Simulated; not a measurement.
# Fe4C4O12, PBE: a self-consistent calculation at fixed positions

Program: an electronic-structure code (development build), plane waves with its own PAW datasets. The cell matches entry 9016709 of the Crystallography Open Database, at 0.967 times its volume per atom.

## Input

Lengths are in Å, energies in eV and positions fractional. Keys for the starting density, mixing and convergence are left out.

```yaml
crystal:
  lattice:
    - [2.14923169, 1.2408587, 4.11256251]
    - [-4.29846339, 2.48171739, 8.22512502]
    - [0.0, -2.48171739, 4.11256251]
  atoms:
    - { symbol: Fe, position: [0.0, 0.0, 0.0] }
    - { symbol: Fe, position: [0.0, 0.5, 0.0] }
    - { symbol: Fe, position: [0.5, 0.25, 0.5] }
    - { symbol: Fe, position: [0.5, 0.75, 0.5] }
    - { symbol: C, position: [0.25, 0.125, 0.25] }
    - { symbol: C, position: [0.25, 0.625, 0.25] }
    - { symbol: C, position: [0.75, 0.375, 0.75] }
    - { symbol: C, position: [0.75, 0.875, 0.75] }
    - { symbol: O, position: [0.5396, 0.4802, 0.25] }
    - { symbol: O, position: [0.5396, 0.9802, 0.25] }
    - { symbol: O, position: [0.25, 0.2698, 0.9604] }
    - { symbol: O, position: [0.25, 0.7698, 0.9604] }
    - { symbol: O, position: [0.9604, 0.125, 0.5396] }
    - { symbol: O, position: [0.9604, 0.625, 0.5396] }
    - { symbol: O, position: [0.4604, 0.0198, 0.75] }
    - { symbol: O, position: [0.4604, 0.5198, 0.75] }
    - { symbol: O, position: [0.75, 0.2302, 0.0396] }
    - { symbol: O, position: [0.75, 0.7302, 0.0396] }
    - { symbol: O, position: [0.0396, 0.375, 0.4604] }
    - { symbol: O, position: [0.0396, 0.875, 0.4604] }
kpoints:
  mp_grid: { grid: [5, 3, 5], shift: [0.0, 0.0, 0.0] }
magnetization:
  spin_polarized: false
scf:
  occupations: { method: fermi_dirac }
hamiltonian:
  pseudopotentials: { kind: paw }
  xc: pbe
basis:
  ecutwfc: 420
```

## Result

- Free energy: -25719.5340 eV per cell, -1285.9767 eV per atom (its zero depends on the PAW datasets)
- Energy extrapolated to zero smearing: -25719.5288 eV per cell
- Valence electrons: 152
- k-points at the start of the run: 24
- Spin: not polarised

Electrons near each atom are the smooth valence density's integral over a sphere (radii in Å: Fe 1.40, C 1.06, O 0.95). The spheres may overlap, only waves up to 11 Å⁻¹ are summed, and the values aren't ionic charges.

| Atom | Electrons |
|---|---|
| Fe 1 | 17.90 |
| Fe 2 | 17.90 |
| Fe 3 | 17.90 |
| Fe 4 | 17.90 |
| C 5 | 6.57 |
| C 6 | 6.57 |
| C 7 | 6.57 |
| C 8 | 6.57 |
| O 9 | 6.19 |
| O 10 | 6.19 |
| O 11 | 6.19 |
| O 12 | 6.19 |
| O 13 | 6.19 |
| O 14 | 6.19 |
| O 15 | 6.19 |
| O 16 | 6.19 |
| O 17 | 6.19 |
| O 18 | 6.19 |
| O 19 | 6.19 |
| O 20 | 6.19 |

Long-wave Fourier components of the smooth valence density, as its integral over the cell times exp(-iG·r), in electrons:

| h k l | d, Å | Re | Im |
|---|---|---|---|
| 1 0 1 | 3.187 | 29.3 | 0.00 |
| 0 2 1 | 3.187 | 29.3 | 0.00 |
| 1 2 0 | 3.187 | 29.3 | 0.00 |
| 1 4 1 | 2.375 | 52.9 | 0.00 |
| 1 2 2 | 2.375 | 52.9 | 0.00 |
| 2 2 1 | 2.375 | 52.9 | 0.00 |
| 1 -2 0 | 2.149 | 23.1 | 0.00 |
| 0 2 -1 | 2.149 | 23.1 | 0.00 |
| 1 0 -1 | 2.149 | 23.1 | 0.00 |
| 2 4 2 | 2.056 | -7.95 | 0.00 |
| 0 4 1 | 1.905 | 27.6 | 0.00 |
| 1 4 0 | 1.905 | -27.6 | 0.00 |
| 2 0 1 | 1.905 | -27.6 | 0.00 |
| 1 0 2 | 1.905 | 27.6 | 0.00 |

This state isn't known to be the ground state.
